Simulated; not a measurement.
# LuCsS2, PBEsol: a self-consistent calculation at fixed positions

Program: an electronic-structure code (development build), plane waves with its own PAW datasets. The cell is a known structure type with other elements put in, then strained and with its atoms displaced. It was generated, and needn't be a real material.

## Input

Lengths are in Å, energies in eV and positions fractional. Keys for the starting density, mixing and convergence are left out.

```yaml
crystal:
  lattice:
    - [3.927901, 0.04734, -0.034287]
    - [-1.922953, 3.378723, 0.024725]
    - [-2.013583, 1.126621, 7.210796]
  atoms:
    - { symbol: Lu, position: [0.492494, 0.502231, 0.513688] }
    - { symbol: Cs, position: [0.006834, 0.006442, 0.947204] }
    - { symbol: S, position: [0.240194, 0.751519, 0.684164] }
    - { symbol: S, position: [0.769099, 0.16615, 0.328117] }
kpoints:
  mp_grid: { grid: [5, 5, 3], shift: [0.0, 0.0, 0.5] }
magnetization:
  spin_polarized: false
scf:
  occupations: { method: fermi_dirac }
  lower_state_search: "off"
hamiltonian:
  pseudopotentials: { kind: paw }
  xc: pbesol
basis:
  ecutwfc: 420
```

## Result

- Free energy: -21973.1852 eV per cell, -5493.2963 eV per atom (its zero depends on the PAW datasets)
- Energy extrapolated to zero smearing: -21973.1852 eV per cell
- Valence electrons: 46
- k-points at the start of the run: 38
- Spin: not polarised

Electrons near each atom are the smooth valence density's integral over a sphere (radii in Å: Lu 1.40, Cs 1.40, S 1.32). The spheres may overlap, only waves up to 11 Å⁻¹ are summed, and the values aren't ionic charges.

| Atom | Electrons |
|---|---|
| Lu 1 | 23.12 |
| Cs 2 | 6.79 |
| S 3 | 5.63 |
| S 4 | 5.44 |

Long-wave Fourier components of the smooth valence density, as its integral over the cell times exp(-iG·r), in electrons:

| h k l | d, Å | Re | Im |
|---|---|---|---|
| 0 0 1 | 7.190 | -20.7 | 4.45 |
| 0 0 2 | 3.595 | 17.5 | -0.41 |
| 1 0 0 | 3.387 | -14.0 | -1.08 |
| 0 1 0 | 3.358 | -12.9 | 0.60 |
| 1 -1 -1 | 3.334 | -13.9 | -4.00 |
| 1 0 -1 | 3.287 | 15.4 | 1.06 |
| 0 1 1 | 3.249 | 15.3 | -2.15 |
| 1 -1 0 | 3.197 | 15.8 | 2.70 |
| 1 0 1 | 2.881 | 23.8 | -0.19 |
| 1 -1 -2 | 2.878 | 22.7 | 1.29 |
| 0 1 -1 | 2.871 | 22.8 | 1.34 |
| 1 0 -2 | 2.705 | -10.8 | -4.83 |
| 0 1 2 | 2.677 | -11.4 | 4.74 |
| 1 -1 1 | 2.631 | -11.0 | 0.04 |

This state isn't known to be the ground state.
